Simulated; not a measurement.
# PbSiSe2Zr2, PBE: a self-consistent calculation at fixed positions

Program: an electronic-structure code (development build), plane waves with its own PAW datasets. The cell is a crystal's, with a point defect. It was generated, and needn't be a real material.

## Input

Lengths are in Å, energies in eV and positions fractional. Keys for the starting density, mixing and convergence are left out.

```yaml
crystal:
  lattice:
    - [3.758096, -0.011193, 0.042653]
    - [-0.011193, 3.997012, 0.063948]
    - [0.098394, 0.147518, 8.371146]
  atoms:
    - { symbol: Pb, position: [0.946551, 0.961842, 0.025779] }
    - { symbol: Si, position: [0.504109, 0.553879, 0.008058] }
    - { symbol: Se, position: [0.591525, 0.019771, 0.619127] }
    - { symbol: Se, position: [0.959743, 0.48661, 0.395679] }
    - { symbol: Zr, position: [0.535961, 0.021478, 0.286135] }
    - { symbol: Zr, position: [0.029318, 0.479048, 0.739949] }
kpoints:
  mp_grid: { grid: [5, 5, 2], shift: [0.0, 0.5, 0.5] }
magnetization:
  spin_polarized: false
scf:
  occupations: { method: fermi_dirac }
  lower_state_search: "off"
hamiltonian:
  pseudopotentials: { kind: paw }
  xc: pbe
basis:
  ecutwfc: 420
```

## Result

- Free energy: -31850.9191 eV per cell, -5308.4865 eV per atom (its zero depends on the PAW datasets)
- Energy extrapolated to zero smearing: -31850.9005 eV per cell
- Valence electrons: 74
- k-points at the start of the run: 25
- Spin: not polarised

Electrons near each atom are the smooth valence density's integral over a sphere (radii in Å: Pb 1.40, Si 1.40, Se 1.40, Zr 1.40). The spheres may overlap, only waves up to 11 Å⁻¹ are summed, and the values aren't ionic charges.

| Atom | Electrons |
|---|---|
| Pb 1 | 12.48 |
| Si 2 | 3.54 |
| Se 3 | 15.12 |
| Se 4 | 15.13 |
| Zr 5 | 10.05 |
| Zr 6 | 9.91 |

Long-wave Fourier components of the smooth valence density, as its integral over the cell times exp(-iG·r), in electrons:

| h k l | d, Å | Re | Im |
|---|---|---|---|
| 0 0 1 | 8.366 | -10.1 | -0.91 |
| 0 0 2 | 4.183 | 0.57 | -1.24 |
| 0 1 0 | 3.995 | 7.39 | -1.81 |
| 1 0 0 | 3.757 | 8.50 | 13.2 |
| 0 1 1 | 3.653 | 7.36 | 5.11 |
| 0 1 -1 | 3.559 | 5.76 | 4.35 |
| 1 0 1 | 3.458 | 6.35 | -6.34 |
| 1 0 -1 | 3.398 | 5.04 | -2.62 |
| 0 1 2 | 2.939 | 4.70 | -16.9 |
| 0 1 -2 | 2.842 | 3.86 | 22.6 |
| 1 0 2 | 2.828 | 10.1 | 16.7 |
| 0 0 3 | 2.789 | 21.6 | -5.84 |
| 1 0 -2 | 2.764 | 3.52 | -10.3 |
| 1 -1 0 | 2.746 | -22.0 | 5.80 |

This state isn't known to be the ground state.
